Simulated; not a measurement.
# P2Ni2YC, PBE: a self-consistent calculation at fixed positions

Program: an electronic-structure code (development build), plane waves with its own PAW datasets. The cell is a crystal's, with a point defect. It was generated, and needn't be a real material.

## Input

Lengths are in Å, energies in eV and positions fractional. Keys for the starting density, mixing and convergence are left out.

```yaml
crystal:
  lattice:
    - [-0.024304, 3.935617, -0.048774]
    - [3.810845, -0.024304, -0.016115]
    - [1.912755, 2.014631, -4.721509]
  atoms:
    - { symbol: P, position: [0.377702, 0.374231, 0.244679] }
    - { symbol: P, position: [0.629796, 0.623004, 0.747284] }
    - { symbol: Ni, position: [0.752626, 0.246604, 0.49664] }
    - { symbol: Ni, position: [0.251458, 0.742765, 0.506275] }
    - { symbol: "Y", position: [0.000851, 0.002485, 0.996493] }
    - { symbol: C, position: [0.257713, 0.18859, 0.54334] }
kpoints:
  mp_grid: { grid: [5, 5, 4], shift: [0.0, 0.0, 0.0] }
magnetization:
  spin_polarized: false
scf:
  occupations: { method: gaussian, width: 0.1715 }
  lower_state_search: "off"
hamiltonian:
  pseudopotentials: { kind: paw }
  xc: pbe
total_charge: -1
basis:
  ecutwfc: 420
```

## Result

- Free energy: -17270.9513 eV per cell, -2878.4919 eV per atom (its zero depends on the PAW datasets)
- Energy extrapolated to zero smearing: -17270.9377 eV per cell
- Valence electrons: 62
- k-points at the start of the run: 51
- Spin: not polarised

Electrons near each atom are the smooth valence density's integral over a sphere (radii in Å: P 1.39, Ni 1.38, Y 1.40, C 1.06). The spheres may overlap, only waves up to 11 Å⁻¹ are summed, and the values aren't ionic charges.

| Atom | Electrons |
|---|---|
| P 1 | 6.60 |
| P 2 | 5.29 |
| Ni 3 | 18.82 |
| Ni 4 | 18.97 |
| Y 5 | 9.40 |
| C 6 | 5.00 |

Long-wave Fourier components of the smooth valence density, as its integral over the cell times exp(-iG·r), in electrons:

| h k l | d, Å | Re | Im |
|---|---|---|---|
| 0 0 1 | 4.688 | -27.0 | 1.40 |
| 1 0 1 | 3.661 | 4.57 | 2.82 |
| 1 0 0 | 3.596 | 2.90 | -2.82 |
| 0 1 1 | 3.541 | 2.02 | 2.73 |
| 0 1 0 | 3.519 | 3.57 | -2.76 |
| 1 -1 0 | 2.755 | -16.3 | 0.19 |
| 1 1 1 | 2.720 | -16.2 | -0.11 |
| 1 0 2 | 2.478 | 3.07 | -1.40 |
| 0 1 2 | 2.427 | 6.22 | -1.69 |
| 1 0 -1 | 2.418 | 4.07 | 1.70 |
| 0 1 -1 | 2.406 | 5.09 | 1.38 |
| 1 -1 1 | 2.387 | 26.4 | 0.06 |
| 1 1 2 | 2.377 | 25.9 | 0.53 |
| 1 -1 -1 | 2.363 | 25.7 | -0.59 |

This state isn't known to be the ground state.
